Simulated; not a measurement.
# C2Lu, r2SCAN: a self-consistent calculation at fixed positions

Program: an electronic-structure code (development build), plane waves with its own PAW datasets. The cell is a known structure type with other elements put in, at an estimated volume. It was generated, and needn't be a real material.

## Input

Lengths are in Å, energies in eV and positions fractional. Keys for the starting density, mixing and convergence are left out.

```yaml
crystal:
  lattice:
    - [0.0, 3.474627, 0.0]
    - [3.474627, 0.0, 0.0]
    - [1.737314, 1.737314, -2.960711]
  atoms:
    - { symbol: C, position: [0.388, 0.388, 0.224] }
    - { symbol: C, position: [0.612, 0.612, 0.776] }
    - { symbol: Lu, position: [0.0, 0.0, 0.0] }
kpoints:
  mp_grid: { grid: [6, 6, 6], shift: [0.0, 0.0, 0.0] }
magnetization:
  spin_polarized: false
scf:
  occupations: { method: fermi_dirac }
  lower_state_search: "off"
hamiltonian:
  pseudopotentials: { kind: paw }
  xc: r2scan
basis:
  ecutwfc: 500
```

## Result

- Free energy: -15247.8951 eV per cell, -5082.6317 eV per atom (its zero depends on the PAW datasets)
- Energy extrapolated to zero smearing: -15247.8825 eV per cell
- Valence electrons: 33
- k-points at the start of the run: 30
- Spin: not polarised

Electrons near each atom are the smooth valence density's integral over a sphere (radii in Å: C 1.06, Lu 1.40). The spheres may overlap, only waves up to 11 Å⁻¹ are summed, and the values aren't ionic charges.

| Atom | Electrons |
|---|---|
| C 1 | 4.27 |
| C 2 | 4.27 |
| Lu 3 | 23.10 |

Long-wave Fourier components of the smooth valence density, as its integral over the cell times exp(-iG·r), in electrons:

| h k l | d, Å | Re | Im |
|---|---|---|---|
| 0 1 0 | 2.997 | 13.6 | 0.00 |
| 0 1 1 | 2.997 | 13.6 | 0.00 |
| 1 0 0 | 2.997 | 13.6 | 0.00 |
| 1 0 1 | 2.997 | 13.6 | 0.00 |
| 0 0 1 | 2.961 | 17.6 | 0.00 |
| 1 1 1 | 2.457 | 18.9 | 0.00 |
| 1 -1 0 | 2.457 | 18.9 | 0.00 |
| 1 1 0 | 1.891 | 12.2 | 0.00 |
| 1 1 2 | 1.891 | 12.2 | 0.00 |
| 1 -1 1 | 1.891 | 12.2 | 0.00 |
| 1 -1 -1 | 1.891 | 12.2 | 0.00 |
| 0 2 1 | 1.737 | 12.4 | 0.00 |
| 2 0 1 | 1.737 | 12.4 | 0.00 |
| 0 1 2 | 1.716 | 11.2 | 0.00 |

This state isn't known to be the ground state.
